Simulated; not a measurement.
# Ag2PKH4, r2SCAN: a self-consistent calculation at fixed positions

Program: an electronic-structure code (development build), plane waves with its own PAW datasets. The cell is a known structure type with other elements put in, at an estimated volume. It was generated, and needn't be a real material.

## Input

Lengths are in Å, energies in eV and positions fractional. Keys for the starting density, mixing and convergence are left out.

```yaml
crystal:
  lattice:
    - [-2.846882, 2.846882, 3.41512]
    - [2.846882, -2.846882, 3.41512]
    - [2.846882, 2.846882, -3.41512]
  atoms:
    - { symbol: Ag, position: [0.25, 0.75, 0.5] }
    - { symbol: Ag, position: [0.75, 0.25, 0.5] }
    - { symbol: P, position: [0.0, 0.0, 0.0] }
    - { symbol: K, position: [0.5, 0.5, 0.0] }
    - { symbol: H, position: [0.0315, 0.6965, 0.0] }
    - { symbol: H, position: [0.3035, 0.3035, 0.335] }
    - { symbol: H, position: [0.6965, 0.0315, 0.0] }
    - { symbol: H, position: [0.9685, 0.9685, 0.665] }
kpoints:
  mp_grid: { grid: [4, 4, 5], shift: [0.0, 0.0, 0.0] }
magnetization:
  spin_polarized: false
scf:
  occupations: { method: tetrahedron }
  lower_state_search: "off"
hamiltonian:
  pseudopotentials: { kind: paw }
  xc: r2scan
basis:
  ecutwfc: 500
```

## Result

- Free energy: -17569.2996 eV per cell, -2196.1624 eV per atom (its zero depends on the PAW datasets)
- Valence electrons: 56
- k-points at the start of the run: 27
- Spin: not polarised

Electrons near each atom are the smooth valence density's integral over a sphere (radii in Å: Ag 1.40, P 1.39, K 1.40, H 0.66). The spheres may overlap, only waves up to 11 Å⁻¹ are summed, and the values aren't ionic charges.

| Atom | Electrons |
|---|---|
| Ag 1 | 18.01 |
| Ag 2 | 18.01 |
| P 3 | 4.63 |
| K 4 | 7.90 |
| H 5 | 0.62 |
| H 6 | 0.62 |
| H 7 | 0.62 |
| H 8 | 0.62 |

Long-wave Fourier components of the smooth valence density, as its integral over the cell times exp(-iG·r), in electrons:

| h k l | d, Å | Re | Im |
|---|---|---|---|
| 0 1 0 | 4.373 | -2.51 | 0.00 |
| 0 1 -1 | 4.373 | -2.51 | 0.00 |
| 1 0 0 | 4.373 | -2.51 | 0.00 |
| 1 0 -1 | 4.373 | -2.51 | 0.00 |
| 0 0 1 | 4.026 | -20.3 | 0.00 |
| 1 -1 0 | 4.026 | -20.3 | 0.00 |
| 1 1 -1 | 3.415 | -20.2 | 0.00 |
| 1 -1 1 | 2.847 | 29.4 | 0.00 |
| 1 -1 -1 | 2.847 | 29.4 | 0.00 |
| 0 2 -1 | 2.604 | 28.0 | -1.69 |
| 1 1 0 | 2.604 | 28.0 | 1.69 |
| 1 1 -2 | 2.604 | 28.0 | 1.69 |
| 2 0 -1 | 2.604 | 28.0 | -1.69 |
| 0 1 1 | 2.386 | -3.37 | 1.19 |

This state isn't known to be the ground state.
